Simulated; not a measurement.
# Mn4Tb2, PBE: a self-consistent calculation at fixed positions

Program: an electronic-structure code (development build), plane waves with its own PAW datasets. The cell is a crystal's, with a point defect. It was generated, and needn't be a real material.

## Input

Lengths are in Å, energies in eV and positions fractional. Keys for the starting density, mixing and convergence are left out.

```yaml
crystal:
  lattice:
    - [0.178916, 3.978682, 3.889166]
    - [3.811878, 0.277463, 3.790619]
    - [4.048106, 4.116363, 0.041235]
  atoms:
    - { symbol: Mn, position: [0.635131, 0.622677, 0.620625] }
    - { symbol: Mn, position: [0.113102, 0.632516, 0.63543] }
    - { symbol: Mn, position: [0.620656, 0.636611, 0.125095] }
    - { symbol: Tb, position: [0.623636, 0.130776, 0.624296] }
    - { symbol: Mn, position: [0.002709, 0.004943, 0.993566] }
    - { symbol: Tb, position: [0.254223, 0.245319, 0.243599] }
kpoints:
  mp_grid: { grid: [4, 4, 4], shift: [0.0, 0.5, 0.0] }
magnetization:
  spin_polarized: false
scf:
  occupations: { method: fermi_dirac, width: 0.0521 }
  lower_state_search: "off"
hamiltonian:
  pseudopotentials: { kind: paw }
  xc: pbe
basis:
  ecutwfc: 420
```

## Result

- Free energy: -35467.0602 eV per cell, -5911.1767 eV per atom (its zero depends on the PAW datasets)
- Energy extrapolated to zero smearing: -35466.7859 eV per cell
- Valence electrons: 98
- k-points at the start of the run: 32
- Spin: not polarised

Electrons near each atom are the smooth valence density's integral over a sphere (radii in Å: Mn 1.40, Tb 1.40). The spheres may overlap, only waves up to 11 Å⁻¹ are summed, and the values aren't ionic charges.

| Atom | Electrons |
|---|---|
| Mn 1 | 14.32 |
| Mn 2 | 14.42 |
| Mn 3 | 14.35 |
| Tb 4 | 17.32 |
| Mn 5 | 13.97 |
| Tb 6 | 16.89 |

Long-wave Fourier components of the smooth valence density, as its integral over the cell times exp(-iG·r), in electrons:

| h k l | d, Å | Re | Im |
|---|---|---|---|
| 1 1 1 | 4.636 | -8.40 | -3.91 |
| 0 0 1 | 4.573 | -6.00 | 5.41 |
| 1 0 0 | 4.364 | -6.23 | 5.25 |
| 0 1 0 | 4.216 | -2.63 | 1.69 |
| 1 0 1 | 3.890 | -2.56 | -1.82 |
| 0 1 1 | 3.824 | -1.32 | 1.07 |
| 1 1 0 | 3.817 | -2.91 | 1.28 |
| 1 1 2 | 2.886 | 22.5 | 0.42 |
| 2 1 1 | 2.777 | 21.9 | 0.05 |
| 1 0 -1 | 2.726 | 21.5 | -3.76 |
| 1 2 1 | 2.678 | 19.1 | -0.90 |
| 0 1 -1 | 2.675 | 19.2 | 0.35 |
| 1 -1 0 | 2.591 | 18.8 | -1.82 |
| 2 1 2 | 2.433 | 20.9 | -22.2 |

This state isn't known to be the ground state.
